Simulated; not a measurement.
# Rh2Te2, a composed functional: a self-consistent calculation at fixed positions

Program: an electronic-structure code (development build), plane waves with its own PAW datasets. The cell is a known structure type with other elements put in, then strained and with its atoms displaced. It was generated, and needn't be a real material.

## Input

Lengths are in Å, energies in eV and positions fractional. Keys for the starting density, mixing and convergence are left out.

```yaml
crystal:
  lattice:
    - [1.989578, 3.450612, -0.01464]
    - [-1.995902, 3.454264, -0.017166]
    - [0.003451, -0.025084, 5.434953]
  atoms:
    - { symbol: Rh, position: [0.936848, 0.033639, 0.078958] }
    - { symbol: Rh, position: [0.999285, 0.932452, 0.499974] }
    - { symbol: Te, position: [0.217053, 0.428012, 0.197587] }
    - { symbol: Te, position: [0.786091, 0.61813, 0.724323] }
kpoints:
  mp_grid: { grid: [5, 5, 4], shift: [0.5, 0.0, 0.0] }
magnetization:
  spin_polarized: false
scf:
  occupations: { method: methfessel_paxton, width: 0.0129 }
  lower_state_search: "off"
hamiltonian:
  pseudopotentials: { kind: paw }
  xc: { exchange: { slater: 0.47, pbe: 0.53 }, correlation: pbe }
basis:
  ecutwfc: 420
```

## Result

- Free energy: -26399.7882 eV per cell, -6599.9470 eV per atom (its zero depends on the PAW datasets)
- Energy extrapolated to zero smearing: -26399.7882 eV per cell
- Valence electrons: 66
- k-points at the start of the run: 51
- Spin: not polarised

Electrons near each atom are the smooth valence density's integral over a sphere (radii in Å: Rh 1.40, Te 1.40). The spheres may overlap, only waves up to 11 Å⁻¹ are summed, and the values aren't ionic charges.

| Atom | Electrons |
|---|---|
| Rh 1 | 17.07 |
| Rh 2 | 16.94 |
| Te 3 | 14.78 |
| Te 4 | 14.44 |

Long-wave Fourier components of the smooth valence density, as its integral over the cell times exp(-iG·r), in electrons:

| h k l | d, Å | Re | Im |
|---|---|---|---|
| 0 0 1 | 5.435 | 0.37 | -6.43 |
| 0 1 0 | 3.454 | 5.46 | 5.00 |
| 1 1 0 | 3.452 | 7.57 | 9.56 |
| 1 0 0 | 3.449 | 27.3 | 4.60 |
| 1 1 -1 | 2.926 | -13.9 | 7.50 |
| 0 1 -1 | 2.923 | 8.82 | -4.78 |
| 1 0 -1 | 2.917 | 13.5 | 3.57 |
| 0 1 1 | 2.908 | -12.9 | -12.3 |
| 1 0 1 | 2.908 | -16.9 | -5.21 |
| 1 1 1 | 2.902 | 11.7 | -6.61 |
| 0 0 2 | 2.717 | 0.33 | -16.2 |
| 1 1 -2 | 2.145 | 15.8 | 5.25 |
| 0 1 -2 | 2.142 | 21.5 | 1.28 |
| 1 0 -2 | 2.138 | 8.14 | 7.62 |

This state isn't known to be the ground state.
